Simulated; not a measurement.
# S2Pd4, PBE: a self-consistent calculation at fixed positions

Program: an electronic-structure code (development build), plane waves with its own PAW datasets. The cell is a known structure type with other elements put in, then strained and with its atoms displaced. It was generated, and needn't be a real material.

## Input

Lengths are in Å, energies in eV and positions fractional. Keys for the starting density, mixing and convergence are left out.

```yaml
crystal:
  lattice:
    - [4.740473, 0.059016, 0.002968]
    - [0.059016, 4.913341, -0.021872]
    - [0.002968, -0.021872, 4.566531]
  atoms:
    - { symbol: S, position: [0.010772, 0.996326, 0.999085] }
    - { symbol: S, position: [0.506668, 0.503556, 0.473982] }
    - { symbol: Pd, position: [0.253906, 0.234743, 0.26052] }
    - { symbol: Pd, position: [0.249033, 0.739964, 0.73674] }
    - { symbol: Pd, position: [0.737276, 0.757131, 0.249587] }
    - { symbol: Pd, position: [0.744507, 0.220276, 0.789705] }
kpoints:
  mp_grid: { grid: [4, 4, 4], shift: [0.5, 0.0, 0.0] }
magnetization:
  spin_polarized: false
scf:
  occupations: { method: fermi_dirac, width: 0.0143 }
  lower_state_search: "off"
hamiltonian:
  pseudopotentials: { kind: paw }
  xc: pbe
basis:
  ecutwfc: 420
```

## Result

- Free energy: -29692.0067 eV per cell, -4948.6678 eV per atom (its zero depends on the PAW datasets)
- Energy extrapolated to zero smearing: -29692.0041 eV per cell
- Valence electrons: 84
- k-points at the start of the run: 32
- Spin: not polarised

Electrons near each atom are the smooth valence density's integral over a sphere (radii in Å: S 1.32, Pd 1.40). The spheres may overlap, only waves up to 11 Å⁻¹ are summed, and the values aren't ionic charges.

| Atom | Electrons |
|---|---|
| S 1 | 7.06 |
| S 2 | 6.73 |
| Pd 3 | 17.78 |
| Pd 4 | 17.76 |
| Pd 5 | 17.80 |
| Pd 6 | 17.71 |

Long-wave Fourier components of the smooth valence density, as its integral over the cell times exp(-iG·r), in electrons:

| h k l | d, Å | Re | Im |
|---|---|---|---|
| 0 1 0 | 4.912 | 3.97 | 0.50 |
| 1 0 0 | 4.739 | -2.00 | -0.16 |
| 0 0 1 | 4.566 | 1.52 | -1.14 |
| 1 1 0 | 3.453 | 6.05 | 1.96 |
| 1 -1 0 | 3.370 | 6.13 | 2.36 |
| 0 1 -1 | 3.360 | 7.14 | -3.52 |
| 0 1 1 | 3.329 | 6.13 | -3.00 |
| 1 0 1 | 3.291 | 6.19 | 6.11 |
| 1 0 -1 | 3.286 | 5.46 | 3.13 |
| 1 1 -1 | 2.762 | 6.67 | -41.6 |
| 1 1 1 | 2.747 | -1.79 | 42.7 |
| 1 -1 1 | 2.721 | -4.56 | -42.1 |
| 1 -1 -1 | 2.702 | -0.23 | 42.4 |
| 0 2 0 | 2.456 | -34.2 | -5.76 |

This state isn't known to be the ground state.
